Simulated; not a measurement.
# CrF, PBE: a self-consistent calculation at fixed positions

Program: an electronic-structure code (development build), plane waves with its own PAW datasets. The system is an isolated atom, molecule or cluster in a periodic box.

## Input

Lengths are in Å, energies in eV and positions fractional. Keys for the starting density, mixing and convergence are left out.

```yaml
crystal:
  lattice:
    - [9.918477, 0.0, 0.0]
    - [0.0, 8.176318, 0.0]
    - [0.0, 0.0, 7.105152]
  atoms:
    - { symbol: Cr, position: [0.089478, 0.075563, 0.388119] }
    - { symbol: F, position: [0.981019, 0.851917, 0.215739] }
kpoints:
  mp_grid: { grid: [1, 1, 1], shift: [0.0, 0.0, 0.0] }
magnetization:
  spin_polarized: false
scf:
  occupations: { method: fermi_dirac }
  lower_state_search: "off"
hamiltonian:
  pseudopotentials: { kind: paw }
  xc: pbe
basis:
  ecutwfc: 420
```

## Result

- Free energy: -4177.8280 eV per cell, -2088.9140 eV per atom (its zero depends on the PAW datasets)
- Energy extrapolated to zero smearing: -4177.4848 eV per cell
- Valence electrons: 21
- k-points at the start of the run: 1
- Spin: not polarised

Electrons near each atom are the smooth valence density's integral over a sphere (radii in Å: Cr 1.40, F 0.96). The spheres may overlap, only waves up to 11 Å⁻¹ are summed, and the values aren't ionic charges.

| Atom | Electrons |
|---|---|
| Cr 1 | 12.51 |
| F 2 | 6.53 |

Long-wave Fourier components of the smooth valence density, as its integral over the cell times exp(-iG·r), in electrons:

| h k l | d, Å | Re | Im |
|---|---|---|---|
| 1 0 0 | 9.918 | 18.2 | -6.00 |
| 0 1 0 | 8.176 | 15.6 | 0.01 |
| 0 0 1 | 7.105 | -7.93 | -15.0 |
| 1 1 0 | 6.309 | 9.77 | -4.48 |
| 1 -1 0 | 6.309 | 16.9 | -6.15 |
| 1 0 1 | 5.776 | -9.63 | -8.24 |
| 1 0 -1 | 5.776 | -2.90 | 18.2 |
| 0 1 1 | 5.363 | -5.36 | -5.57 |
| 0 1 -1 | 5.363 | -8.93 | 15.9 |
| 2 0 0 | 4.959 | 11.5 | -8.83 |
| 1 1 1 | 4.718 | -4.60 | 1.73 |
| 1 1 -1 | 4.718 | -2.98 | 15.6 |
| 1 -1 1 | 4.718 | -12.9 | -12.0 |
| 1 -1 -1 | 4.718 | -2.35 | 11.6 |

This state isn't known to be the ground state.
